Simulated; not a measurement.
# Hf2O4, HSE06: a self-consistent calculation at fixed positions

Program: an electronic-structure code (development build), plane waves with its own PAW datasets. The cell is strained, with displaced atoms. It was generated, and needn't be a real material.

## Input

Lengths are in Å, energies in eV and positions fractional. Keys for the starting density, mixing and convergence are left out.

```yaml
crystal:
  lattice:
    - [-2.680032, 5.156069, 2.6581]
    - [2.68765, -0.001811, 2.669341]
    - [2.673902, 2.569, 0.011937]
  atoms:
    - { symbol: Hf, position: [0.99961, 0.006845, 0.996769] }
    - { symbol: Hf, position: [0.502285, 0.525423, 0.990881] }
    - { symbol: O, position: [0.125934, 0.388427, 0.246324] }
    - { symbol: O, position: [0.630149, 0.888961, 0.233032] }
    - { symbol: O, position: [0.380706, 0.118164, 0.747514] }
    - { symbol: O, position: [0.877027, 0.61204, 0.771652] }
kpoints:
  mp_grid: { grid: [2, 4, 4], shift: [0, 0, 0] }
magnetization:
  spin_polarized: false
scf:
  occupations: { method: fermi_dirac }
hamiltonian:
  pseudopotentials: { kind: paw }
  xc: hse06
total_charge: -1
basis:
  ecutwfc: 420
```

## Result

The hybrid ran on the mesh above. Its free energy and density were then corrected to a 3×6×6 mesh, by adding the change that a PBE run showed between the two meshes.

- Free energy: -33704.3732 eV per cell, -5617.3955 eV per atom (its zero depends on the PAW datasets)
- Valence electrons: 77
- k-points at the start of the run: 20
- Spin: not polarised

Electrons near each atom are the smooth valence density's integral over a sphere (radii in Å: Hf 1.40, O 0.95). The spheres may overlap, only waves up to 11 Å⁻¹ are summed, and the values aren't ionic charges.

| Atom | Electrons |
|---|---|
| Hf 1 | 23.97 |
| Hf 2 | 23.97 |
| O 3 | 5.80 |
| O 4 | 5.81 |
| O 5 | 5.81 |
| O 6 | 5.81 |

Long-wave Fourier components of the smooth valence density, as its integral over the cell times exp(-iG·r), in electrons:

| h k l | d, Å | Re | Im |
|---|---|---|---|
| 1 0 0 | 6.089 | 0.02 | 0.58 |
| 0 1 1 | 3.220 | -0.01 | 2.09 |
| 0 1 0 | 3.205 | 0.11 | 1.95 |
| 1 0 1 | 3.117 | 0.27 | 0.22 |
| 1 -1 0 | 3.052 | 33.4 | 3.34 |
| 1 1 1 | 3.050 | 35.0 | -2.39 |
| 2 0 0 | 3.044 | 35.1 | -0.42 |
| 0 0 1 | 3.032 | 36.0 | 1.34 |
| 1 -1 -1 | 2.679 | 15.1 | 2.03 |
| 1 1 0 | 2.660 | 14.9 | -2.86 |
| 2 0 1 | 2.574 | 14.8 | 1.51 |
| 1 0 -1 | 2.435 | 0.24 | 1.63 |
| 2 -1 0 | 2.416 | -0.02 | -1.06 |
| 2 1 1 | 2.407 | 0.00 | 1.41 |

This state isn't known to be the ground state.
